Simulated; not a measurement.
# AuCl4Tl2, PBE: a self-consistent calculation at fixed positions

Program: an electronic-structure code (development build), plane waves with its own PAW datasets. The cell is a known structure type with other elements put in, then strained and with its atoms displaced. It was generated, and needn't be a real material.

## Input

Lengths are in Å, energies in eV and positions fractional. Keys for the starting density, mixing and convergence are left out.

```yaml
crystal:
  lattice:
    - [7.145551, -0.005686, -0.013087]
    - [-0.005686, 7.105204, -0.005697]
    - [-0.007823, -0.003406, 4.244981]
  atoms:
    - { symbol: Au, position: [0.995126, 0.995039, 0.001646] }
    - { symbol: Cl, position: [0.223295, 0.238047, 0.999997] }
    - { symbol: Cl, position: [0.777654, 0.227914, 0.995165] }
    - { symbol: Cl, position: [0.770236, 0.77417, 0.004745] }
    - { symbol: Cl, position: [0.224597, 0.777221, 0.994443] }
    - { symbol: Tl, position: [0.99555, 0.503675, 0.497397] }
    - { symbol: Tl, position: [0.500497, 0.003716, 0.506975] }
kpoints:
  mp_grid: { grid: [3, 3, 4], shift: [0.5, 0.5, 0.5] }
magnetization:
  spin_polarized: false
scf:
  occupations: { method: fermi_dirac }
  lower_state_search: "off"
hamiltonian:
  pseudopotentials: { kind: paw }
  xc: pbe
basis:
  ecutwfc: 420
```

## Result

- Free energy: -40359.9423 eV per cell, -5765.7060 eV per atom (its zero depends on the PAW datasets)
- Energy extrapolated to zero smearing: -40359.8944 eV per cell
- Valence electrons: 73
- k-points at the start of the run: 18
- Spin: not polarised

Electrons near each atom are the smooth valence density's integral over a sphere (radii in Å: Au 1.40, Cl 1.28, Tl 1.40). The spheres may overlap, only waves up to 11 Å⁻¹ are summed, and the values aren't ionic charges.

| Atom | Electrons |
|---|---|
| Au 1 | 18.16 |
| Cl 2 | 6.23 |
| Cl 3 | 6.29 |
| Cl 4 | 6.30 |
| Cl 5 | 6.30 |
| Tl 6 | 11.12 |
| Tl 7 | 11.11 |

Long-wave Fourier components of the smooth valence density, as its integral over the cell times exp(-iG·r), in electrons:

| h k l | d, Å | Re | Im |
|---|---|---|---|
| 1 0 0 | 7.146 | 21.1 | 0.88 |
| 0 1 0 | 7.105 | 20.5 | 0.43 |
| 1 -1 0 | 5.042 | -3.79 | -0.17 |
| 1 1 0 | 5.034 | -4.03 | 1.13 |
| 0 0 1 | 4.245 | 16.3 | 0.27 |
| 1 0 -1 | 3.655 | 16.0 | 0.76 |
| 0 1 -1 | 3.647 | 15.7 | -0.03 |
| 1 0 1 | 3.644 | 16.3 | -0.43 |
| 0 1 1 | 3.642 | 15.9 | 0.72 |
| 2 0 0 | 3.573 | 13.0 | 1.00 |
| 0 2 0 | 3.553 | 12.8 | 0.98 |
| 1 1 -1 | 3.251 | 27.5 | 0.53 |
| 1 -1 -1 | 3.250 | 27.7 | 1.60 |
| 1 -1 1 | 3.245 | 27.7 | 0.22 |

This state isn't known to be the ground state.
